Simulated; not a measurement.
# YCu, a composed functional: a self-consistent calculation at fixed positions

Program: an electronic-structure code (development build), plane waves with its own PAW datasets. The cell is a known structure type with other elements put in, at an estimated volume. It was generated, and needn't be a real material.

## Input

Lengths are in Å, energies in eV and positions fractional. Keys for the starting density, mixing and convergence are left out.

```yaml
crystal:
  lattice:
    - [3.539363, 0.0, 0.0]
    - [0.0, 3.539363, 0.0]
    - [0.0, 0.0, 3.539363]
  atoms:
    - { symbol: "Y", position: [0.5, 0.5, 0.5] }
    - { symbol: Cu, position: [0.0, 0.0, 0.0] }
kpoints:
  mp_grid: { grid: [3, 3, 3], shift: [0, 0, 0] }
magnetization:
  spin_polarized: false
scf:
  occupations: { method: fermi_dirac, width: 0.0142 }
hamiltonian:
  pseudopotentials: { kind: paw }
  xc:
    exchange: hjs_pbesol
    correlation: pbesol
    exx: { coeff: 0.267, omega: 0.199 }
basis:
  ecutwfc: 420
```

## Result

The hybrid ran on the mesh above. Its free energy and density were then corrected to a 5×5×5 mesh, by adding the change that a PBEsol run showed between the two meshes.

- Free energy: -10412.7128 eV per cell, -5206.3564 eV per atom (its zero depends on the PAW datasets)
- Valence electrons: 30
- k-points at the start of the run: 4
- Spin: not polarised

Electrons near each atom are the smooth valence density's integral over a sphere (radii in Å: Y 1.40, Cu 1.40). The spheres may overlap, only waves up to 11 Å⁻¹ are summed, and the values aren't ionic charges.

| Atom | Electrons |
|---|---|
| Y 1 | 8.87 |
| Cu 2 | 18.51 |

Long-wave Fourier components of the smooth valence density, as its integral over the cell times exp(-iG·r), in electrons:

| h k l | d, Å | Re | Im |
|---|---|---|---|
| 0 0 1 | 3.539 | 9.52 | 0.00 |
| 0 1 0 | 3.539 | 9.52 | 0.00 |
| 1 0 0 | 3.539 | 9.52 | 0.00 |
| 0 1 1 | 2.503 | 17.4 | 0.00 |
| 0 1 -1 | 2.503 | 17.4 | 0.00 |
| 1 0 1 | 2.503 | 17.4 | 0.00 |
| 1 0 -1 | 2.503 | 17.4 | 0.00 |
| 1 1 0 | 2.503 | 17.4 | 0.00 |
| 1 -1 0 | 2.503 | 17.4 | 0.00 |
| 1 1 1 | 2.043 | 8.51 | 0.00 |
| 1 1 -1 | 2.043 | 8.51 | 0.00 |
| 1 -1 1 | 2.043 | 8.51 | 0.00 |
| 1 -1 -1 | 2.043 | 8.51 | 0.00 |
| 0 0 2 | 1.770 | 12.4 | 0.00 |

A later search on this cell and these settings reached a state 18 meV per atom lower, so the state above isn't the ground state.
